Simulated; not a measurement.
# Hf2Ru4, r2SCAN: a self-consistent calculation at fixed positions

Program: an electronic-structure code (development build), plane waves with its own PAW datasets. The cell is a known structure type with other elements put in, then strained and with its atoms displaced. It was generated, and needn't be a real material.

## Input

Lengths are in Å, energies in eV and positions fractional. Keys for the starting density, mixing and convergence are left out.

```yaml
crystal:
  lattice:
    - [0.007139, 3.788959, 3.623317]
    - [3.553844, 0.123748, 3.506708]
    - [3.642216, 3.760721, 0.035377]
  atoms:
    - { symbol: Hf, position: [0.985445, 0.007471, 0.002731] }
    - { symbol: Hf, position: [0.257399, 0.252863, 0.253165] }
    - { symbol: Ru, position: [0.638476, 0.62461, 0.624328] }
    - { symbol: Ru, position: [0.1153, 0.607288, 0.639959] }
    - { symbol: Ru, position: [0.623872, 0.611395, 0.132396] }
    - { symbol: Ru, position: [0.620408, 0.124314, 0.638588] }
kpoints:
  mp_grid: { grid: [4, 5, 4], shift: [0.0, 0.0, 0.5] }
magnetization:
  spin_polarized: false
scf:
  occupations: { method: fermi_dirac, width: 0.0675 }
  lower_state_search: "off"
hamiltonian:
  pseudopotentials: { kind: paw }
  xc: r2scan
basis:
  ecutwfc: 500
```

## Result

- Free energy: -55030.9557 eV per cell, -9171.8259 eV per atom (its zero depends on the PAW datasets)
- Energy extrapolated to zero smearing: -55030.9066 eV per cell
- Valence electrons: 116
- k-points at the start of the run: 40
- Spin: not polarised

Electrons near each atom are the smooth valence density's integral over a sphere (radii in Å: Hf 1.40, Ru 1.40). The spheres may overlap, only waves up to 11 Å⁻¹ are summed, and the values aren't ionic charges.

| Atom | Electrons |
|---|---|
| Hf 1 | 24.02 |
| Hf 2 | 24.00 |
| Ru 3 | 15.57 |
| Ru 4 | 15.56 |
| Ru 5 | 15.57 |
| Ru 6 | 15.60 |

Long-wave Fourier components of the smooth valence density, as its integral over the cell times exp(-iG·r), in electrons:

| h k l | d, Å | Re | Im |
|---|---|---|---|
| 1 1 1 | 4.235 | 6.53 | 2.66 |
| 1 0 0 | 4.229 | 3.37 | -0.59 |
| 0 0 1 | 4.184 | 4.21 | -2.75 |
| 0 1 0 | 4.050 | 1.48 | -6.16 |
| 1 0 1 | 3.709 | -0.75 | 2.83 |
| 0 1 1 | 3.593 | 0.71 | -0.59 |
| 1 1 0 | 3.544 | -2.14 | 1.99 |
| 2 1 1 | 2.619 | 31.3 | 0.26 |
| 1 1 2 | 2.616 | 31.2 | -2.14 |
| 1 0 -1 | 2.553 | 30.6 | -0.26 |
| 1 -1 0 | 2.547 | 30.5 | 0.55 |
| 0 1 -1 | 2.510 | 30.2 | -0.60 |
| 1 2 1 | 2.494 | 29.8 | 1.70 |
| 2 1 2 | 2.260 | 21.5 | -22.1 |

This state isn't known to be the ground state.
